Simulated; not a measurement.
# O2CNH5, PBEsol: a self-consistent calculation at fixed positions

Program: an electronic-structure code (development build), plane waves with its own PAW datasets. The system is an isolated atom, molecule or cluster in a periodic box.

## Input

Lengths are in Å, energies in eV and positions fractional. Keys for the starting density, mixing and convergence are left out.

```yaml
crystal:
  lattice:
    - [11.819035, 0.0, 0.0]
    - [0.0, 11.109519, 0.0]
    - [0.0, 0.0, 11.078264]
  atoms:
    - { symbol: O, position: [0.438652131, 0.540374017, 0.450197764] }
    - { symbol: C, position: [0.531286989, 0.457280727, 0.480368908] }
    - { symbol: O, position: [0.630797462, 0.526108207, 0.515590933] }
    - { symbol: "N", position: [0.39556136, 0.577535645, 0.559167661] }
    - { symbol: H, position: [0.507165274, 0.392781856, 0.542332478] }
    - { symbol: H, position: [0.550539136, 0.412990248, 0.393890003] }
    - { symbol: H, position: [0.621865236, 0.523678364, 0.604662737] }
    - { symbol: H, position: [0.459557101, 0.607218144, 0.604368564] }
    - { symbol: H, position: [0.369202538, 0.496706746, 0.606109997] }
kpoints:
  mp_grid: { grid: [1, 1, 1], shift: [0.0, 0.0, 0.0] }
magnetization:
  spin_polarized: false
scf:
  occupations: { method: fixed }
  lower_state_search: "off"
hamiltonian:
  pseudopotentials: { kind: paw }
  xc: pbesol
basis:
  ecutwfc: 420
```

## Result

- Free energy: -1822.5493 eV per cell, -202.5055 eV per atom (its zero depends on the PAW datasets)
- Valence electrons: 26
- k-points at the start of the run: 1
- Spin: not polarised

Electrons near each atom are the smooth valence density's integral over a sphere (radii in Å: O 0.95, C 1.06, N 1.02, H 0.66). The spheres may overlap, only waves up to 11 Å⁻¹ are summed, and the values aren't ionic charges.

| Atom | Electrons |
|---|---|
| O 1 | 5.93 |
| C 2 | 4.80 |
| O 3 | 5.88 |
| N 4 | 5.56 |
| H 5 | 0.96 |
| H 6 | 0.87 |
| H 7 | 1.00 |
| H 8 | 1.08 |
| H 9 | 0.86 |

Long-wave Fourier components of the smooth valence density, as its integral over the cell times exp(-iG·r), in electrons:

| h k l | d, Å | Re | Im |
|---|---|---|---|
| 1 0 0 | 11.819 | -21.1 | -0.13 |
| 0 1 0 | 11.110 | -23.6 | 3.52 |
| 0 0 1 | 11.078 | -23.8 | 1.24 |
| 1 1 0 | 8.095 | 20.8 | -2.72 |
| 1 -1 0 | 8.095 | 17.4 | 2.26 |
| 1 0 1 | 8.083 | 19.7 | -0.71 |
| 1 0 -1 | 8.083 | 18.9 | 0.31 |
| 0 1 1 | 7.845 | 20.6 | -4.16 |
| 0 1 -1 | 7.845 | 22.7 | -2.22 |
| 1 1 1 | 6.536 | -18.4 | 3.30 |
| 1 1 -1 | 6.536 | -19.6 | 2.21 |
| 1 -1 1 | 6.536 | -17.1 | -1.62 |
| 1 -1 -1 | 6.536 | -15.0 | -1.83 |
| 2 0 0 | 5.910 | 9.89 | 1.32 |

This state isn't known to be the ground state.
